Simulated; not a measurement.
# Cu2CaSSe, PBE0: a self-consistent calculation at fixed positions

Program: an electronic-structure code (development build), plane waves with its own PAW datasets. The cell is a crystal's, with a point defect. It was generated, and needn't be a real material.

## Input

Lengths are in Å, energies in eV and positions fractional. Keys for the starting density, mixing and convergence are left out.

```yaml
crystal:
  lattice:
    - [2.063363, 3.609735, -0.018781]
    - [-2.095141, 3.628082, 0.012919]
    - [-0.052481, -0.005603, 6.836711]
  atoms:
    - { symbol: Cu, position: [0.325321, 0.340925, 0.3578], spin: 1.0 }
    - { symbol: Cu, position: [0.686164, 0.669427, 0.628288], spin: 1.0 }
    - { symbol: Ca, position: [0.00643, 0.992522, 0.013553], spin: 0.0 }
    - { symbol: S, position: [0.313627, 0.36332, 0.742386], spin: 0.0 }
    - { symbol: Se, position: [0.686557, 0.679766, 0.258629], spin: 0.0 }
kpoints:
  mp_grid: { grid: [3, 3, 2], shift: [0, 0, 0] }
magnetization:
  spin_polarized: true
scf:
  occupations: { method: fermi_dirac }
hamiltonian:
  pseudopotentials: { kind: paw }
  xc: pbe0
basis:
  ecutwfc: 420
```

## Result

The hybrid ran on the mesh above. Its free energy and density were then corrected to a 5×5×3 mesh, by adding the change that a PBE run showed between the two meshes.

- Free energy: -21444.5652 eV per cell, -4288.9130 eV per atom (its zero depends on the PAW datasets)
- Valence electrons: 70
- k-points at the start of the run: 10
- Spin: collinear, with every site's spin moment under 0.01 μB

Electrons near each atom are the smooth valence density's integral over a sphere (radii in Å: Cu 1.40, Ca 1.40, S 1.32, Se 1.40). The spheres may overlap, only waves up to 11 Å⁻¹ are summed, and the values aren't ionic charges.

| Atom | Electrons |
|---|---|
| Cu 1 | 18.47 |
| Cu 2 | 18.39 |
| Ca 3 | 8.36 |
| S 4 | 5.36 |
| Se 5 | 15.29 |

Long-wave Fourier components of the smooth valence density, as its integral over the cell times exp(-iG·r), in electrons:

| h k l | d, Å | Re | Im |
|---|---|---|---|
| 0 0 1 | 6.836 | -16.2 | -11.3 |
| 0 1 0 | 3.619 | -17.2 | 9.20 |
| 1 1 0 | 3.619 | -20.8 | -4.67 |
| 1 0 0 | 3.592 | -12.9 | 8.20 |
| 0 0 2 | 3.418 | -12.9 | -0.46 |
| 0 1 1 | 3.215 | 9.50 | 2.14 |
| 1 1 -1 | 3.201 | 9.80 | -4.53 |
| 1 0 -1 | 3.198 | 21.7 | -5.76 |
| 1 1 1 | 3.196 | 25.0 | 5.44 |
| 0 1 -1 | 3.182 | 23.1 | -4.84 |
| 1 0 1 | 3.161 | 7.02 | 1.98 |
| 0 1 2 | 2.501 | 33.3 | -6.81 |
| 1 0 -2 | 2.494 | -12.3 | -3.36 |
| 1 1 -2 | 2.487 | 34.3 | 3.18 |

This state isn't known to be the ground state.
